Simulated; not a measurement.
# Na2Eu2As2S8, PBE: a self-consistent calculation at fixed positions

Program: an electronic-structure code (development build), plane waves with its own PAW datasets. The cell is strained, with displaced atoms. It was generated, and needn't be a real material.

## Input

Lengths are in Å, energies in eV and positions fractional. Keys for the starting density, mixing and convergence are left out.

```yaml
crystal:
  lattice:
    - [-10.103364, -0.141759, 0.036214]
    - [-0.08287, -4.999137, 3.277915]
    - [0.058372, 5.066104, 3.376548]
  atoms:
    - { symbol: Na, position: [0.743538, 0.775902, 0.395657] }
    - { symbol: Na, position: [0.250315, 0.40987, 0.783007] }
    - { symbol: Eu, position: [0.497614, 0.036923, 0.056847] }
    - { symbol: Eu, position: [0.996776, 0.014114, 0.009849] }
    - { symbol: As, position: [0.259841, 0.796353, 0.388192] }
    - { symbol: As, position: [0.748678, 0.342808, 0.806092] }
    - { symbol: S, position: [0.438435, 0.628032, 0.155743] }
    - { symbol: S, position: [0.568577, 0.183563, 0.608837] }
    - { symbol: S, position: [0.075532, 0.604724, 0.173597] }
    - { symbol: S, position: [0.92041, 0.150651, 0.581972] }
    - { symbol: S, position: [0.263219, 0.879182, 0.765485] }
    - { symbol: S, position: [0.762547, 0.730328, 0.885262] }
    - { symbol: S, position: [0.758024, 0.320492, 0.139355] }
    - { symbol: S, position: [0.259209, 0.096552, 0.303369] }
kpoints:
  mp_grid: { grid: [2, 4, 3], shift: [0.5, 0.5, 0.0] }
magnetization:
  spin_polarized: false
scf:
  occupations: { method: fermi_dirac }
  lower_state_search: "off"
hamiltonian:
  pseudopotentials: { kind: paw }
  xc: pbe
basis:
  ecutwfc: 420
```

## Result

- Free energy: -37433.2857 eV per cell, -2673.8061 eV per atom (its zero depends on the PAW datasets)
- Energy extrapolated to zero smearing: -37432.3942 eV per cell
- Valence electrons: 130
- k-points at the start of the run: 12
- Spin: not polarised

Electrons near each atom are the smooth valence density's integral over a sphere (radii in Å: Na 1.40, Eu 1.40, As 1.40, S 1.32). The spheres may overlap, only waves up to 11 Å⁻¹ are summed, and the values aren't ionic charges.

| Atom | Electrons |
|---|---|
| Na 1 | 8.32 |
| Na 2 | 8.27 |
| Eu 3 | 14.69 |
| Eu 4 | 14.65 |
| As 5 | 14.63 |
| As 6 | 14.69 |
| S 7 | 5.34 |
| S 8 | 5.35 |
| S 9 | 5.27 |
| S 10 | 5.33 |
| S 11 | 5.44 |
| S 12 | 5.41 |
| S 13 | 5.51 |
| S 14 | 5.57 |

Long-wave Fourier components of the smooth valence density, as its integral over the cell times exp(-iG·r), in electrons:

| h k l | d, Å | Re | Im |
|---|---|---|---|
| 1 0 0 | 10.100 | -1.81 | 0.46 |
| 0 0 1 | 5.601 | 19.3 | -2.17 |
| 0 1 0 | 5.499 | 20.6 | -0.01 |
| 2 0 0 | 5.050 | -20.7 | 4.02 |
| 0 1 -1 | 5.030 | -15.2 | -0.10 |
| 1 0 -1 | 4.918 | 13.6 | 4.55 |
| 1 0 1 | 4.880 | -10.9 | 11.6 |
| 1 1 0 | 4.874 | 16.3 | -6.11 |
| 1 -1 0 | 4.786 | -16.5 | -7.83 |
| 1 1 -1 | 4.554 | 1.75 | -4.47 |
| 1 -1 1 | 4.453 | 1.17 | 0.29 |
| 2 0 -1 | 3.768 | 25.4 | 12.3 |
| 2 1 0 | 3.761 | 24.1 | -6.48 |
| 2 0 1 | 3.734 | 25.8 | -11.7 |

This state isn't known to be the ground state.
